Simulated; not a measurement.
# Cr2Ca2F12, PBE +U: a self-consistent calculation at fixed positions

Program: an electronic-structure code (development build), plane waves with its own PAW datasets. The cell matches entry 1525280 of the Crystallography Open Database, at 0.980 times its volume per atom.

## Input

Lengths are in Å, energies in eV and positions fractional. Keys for the starting density, mixing and convergence are left out.

```yaml
crystal:
  lattice:
    - [0.0, 3.05971968, 9.37096135]
    - [-2.64979586, -1.52985984, 9.37096135]
    - [2.64979586, -1.52985984, 9.37096135]
  atoms:
    - { symbol: Cr, position: [0.0, 0.0, 0.0] }
    - { symbol: Cr, position: [0.5, 0.5, 0.5] }
    - { symbol: Ca, position: [0.25, 0.25, 0.25] }
    - { symbol: Ca, position: [0.75, 0.75, 0.75] }
    - { symbol: F, position: [0.4625, 0.1675, 0.7575] }
    - { symbol: F, position: [0.9625, 0.6675, 0.2575] }
    - { symbol: F, position: [0.2575, 0.9625, 0.6675] }
    - { symbol: F, position: [0.7575, 0.4625, 0.1675] }
    - { symbol: F, position: [0.1675, 0.7575, 0.4625] }
    - { symbol: F, position: [0.6675, 0.2575, 0.9625] }
    - { symbol: F, position: [0.0375, 0.3325, 0.7425] }
    - { symbol: F, position: [0.5375, 0.8325, 0.2425] }
    - { symbol: F, position: [0.2425, 0.5375, 0.8325] }
    - { symbol: F, position: [0.7425, 0.0375, 0.3325] }
    - { symbol: F, position: [0.3325, 0.7425, 0.0375] }
    - { symbol: F, position: [0.8325, 0.2425, 0.5375] }
kpoints:
  mp_grid: { grid: [4, 4, 4], shift: [0.0, 0.0, 0.0] }
magnetization:
  spin_polarized: true
scf:
  occupations: { method: fermi_dirac }
hamiltonian:
  pseudopotentials: { kind: paw }
  xc: pbe
  hubbard:
    projectors: all-electron-ortho-atomic
    sites: [{ species: Cr, l: d, u_eff: 1.96 }]
total_charge: 2
basis:
  ecutwfc: 420
```

## Result

- Free energy: -20104.8675 eV per cell, -1256.5542 eV per atom (its zero depends on the PAW datasets)
- Energy extrapolated to zero smearing: -20104.8196 eV per cell
- Valence electrons: 130
- k-points at the start of the run: 36 (the crystal's symmetry wasn't imposed)
- Spin: collinear
- Total spin moment of the cell: about 2.0 μB

Electrons near each atom are the smooth valence density's integral over a sphere (radii in Å: Cr 1.40, Ca 1.40, F 0.96). The spheres may overlap, only waves up to 11 Å⁻¹ are summed, and the values aren't ionic charges. The spin moments are the program's own, from other spheres that don't overlap.

| Atom | Electrons | Spin moment, μB |
|---|---|---|
| Cr 1 | 14.25 | 1.07 |
| Cr 2 | 14.25 | 1.07 |
| Ca 3 | 8.45 | 0.00 |
| Ca 4 | 8.45 | 0.00 |
| F 5 | 6.62 | -0.04 |
| F 6 | 6.62 | -0.04 |
| F 7 | 6.62 | -0.04 |
| F 8 | 6.62 | -0.04 |
| F 9 | 6.62 | -0.04 |
| F 10 | 6.62 | -0.04 |
| F 11 | 6.62 | -0.04 |
| F 12 | 6.62 | -0.04 |
| F 13 | 6.62 | -0.04 |
| F 14 | 6.62 | -0.04 |
| F 15 | 6.62 | -0.04 |
| F 16 | 6.62 | -0.04 |

Long-wave Fourier components of the smooth valence density, as its integral over the cell times exp(-iG·r), in electrons:

| h k l | d, Å | Re | Im |
|---|---|---|---|
| 2 2 2 | 4.686 | 19.5 | 0.00 |
| 1 1 0 | 4.363 | 17.3 | 0.00 |
| 1 0 1 | 4.363 | 17.2 | 0.00 |
| 0 1 1 | 4.363 | 17.3 | 0.00 |
| 1 1 2 | 3.843 | 39.9 | 0.00 |
| 1 2 1 | 3.843 | 39.9 | 0.00 |
| 2 1 1 | 3.843 | 39.9 | 0.00 |
| 3 3 2 | 2.790 | 24.9 | 0.00 |
| 3 2 3 | 2.790 | 24.8 | 0.00 |
| 2 3 3 | 2.790 | 24.9 | 0.00 |
| 0 1 -1 | 2.650 | -1.57 | 0.00 |
| 1 0 -1 | 2.650 | -1.52 | 0.00 |
| 1 -1 0 | 2.650 | -1.54 | 0.00 |
| 3 3 4 | 2.397 | 0.19 | 0.00 |

This state isn't known to be the ground state.
